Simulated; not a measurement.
# B2Ir3Lu, r2SCAN with spin-orbit coupling: a self-consistent calculation at fixed positions

Program: an electronic-structure code (development build), plane waves with its own PAW datasets. The cell is a known structure type with other elements put in, then strained and with its atoms displaced. It was generated, and needn't be a real material.

## Input

Lengths are in Å, energies in eV and positions fractional. Keys for the starting density, mixing and convergence are left out.

```yaml
crystal:
  lattice:
    - [5.534135, -0.116283, 0.045836]
    - [-2.867772, 4.756231, -0.022653]
    - [0.025745, 0.000172, 3.065633]
  atoms:
    - { symbol: B, position: [0.326608, 0.630758, 0.962327] }
    - { symbol: B, position: [0.680786, 0.36103, 0.057116] }
    - { symbol: Ir, position: [0.54992, 0.040614, 0.46045] }
    - { symbol: Ir, position: [0.51444, 0.541777, 0.408905] }
    - { symbol: Ir, position: [0.065587, 0.590286, 0.357162] }
    - { symbol: Lu, position: [0.982372, 0.989711, 0.99649] }
kpoints:
  mp_grid: { grid: [4, 4, 6], shift: [0.5, 0.0, 0.5] }
magnetization:
  noncollinear: true
  spin_orbit: true
scf:
  occupations: { method: fermi_dirac, width: 0.1403 }
hamiltonian:
  pseudopotentials: { kind: paw_fr }
  xc: r2scan
basis:
  ecutwfc: 500
```

## Result

- Free energy: -50805.3942 eV per cell, -8467.5657 eV per atom (its zero depends on the PAW datasets)
- Energy extrapolated to zero smearing: -50805.3412 eV per cell
- Valence electrons: 82
- k-points at the start of the run: 48
- Spin: spinor wavefunctions, with every site's spin moment under 0.01 μB

Electrons near each atom are the smooth valence density's integral over a sphere (radii in Å: B 1.15, Ir 1.40, Lu 1.40). The spheres may overlap, only waves up to 11 Å⁻¹ are summed, and the values aren't ionic charges.

| Atom | Electrons |
|---|---|
| B 1 | 3.89 |
| B 2 | 3.45 |
| Ir 3 | 16.36 |
| Ir 4 | 16.63 |
| Ir 5 | 16.74 |
| Lu 6 | 23.01 |

Long-wave Fourier components of the smooth valence density, as the integral over the cell of the density times exp(-iG·r), in electrons:

| h k l | d, Å | Re | Im |
|---|---|---|---|
| 1 -1 0 | 4.856 | 5.69 | 2.10 |
| 0 1 0 | 4.695 | 6.71 | 8.63 |
| 1 0 0 | 4.679 | 4.97 | 2.37 |
| 0 0 1 | 3.065 | -4.59 | -16.0 |
| 1 -2 0 | 2.775 | 8.05 | -0.23 |
| 2 -1 0 | 2.765 | 8.82 | 0.69 |
| 1 1 0 | 2.676 | 13.8 | 12.0 |
| 1 -1 1 | 2.609 | 20.6 | 4.50 |
| 1 0 1 | 2.581 | 23.6 | 1.48 |
| 1 -1 -1 | 2.575 | 21.8 | -4.60 |
| 0 1 1 | 2.567 | 21.2 | 6.89 |
| 0 1 -1 | 2.566 | 13.7 | -9.92 |
| 1 0 -1 | 2.547 | 25.4 | -0.27 |
| 2 -2 0 | 2.428 | 35.9 | 5.60 |

This state isn't known to be the ground state.
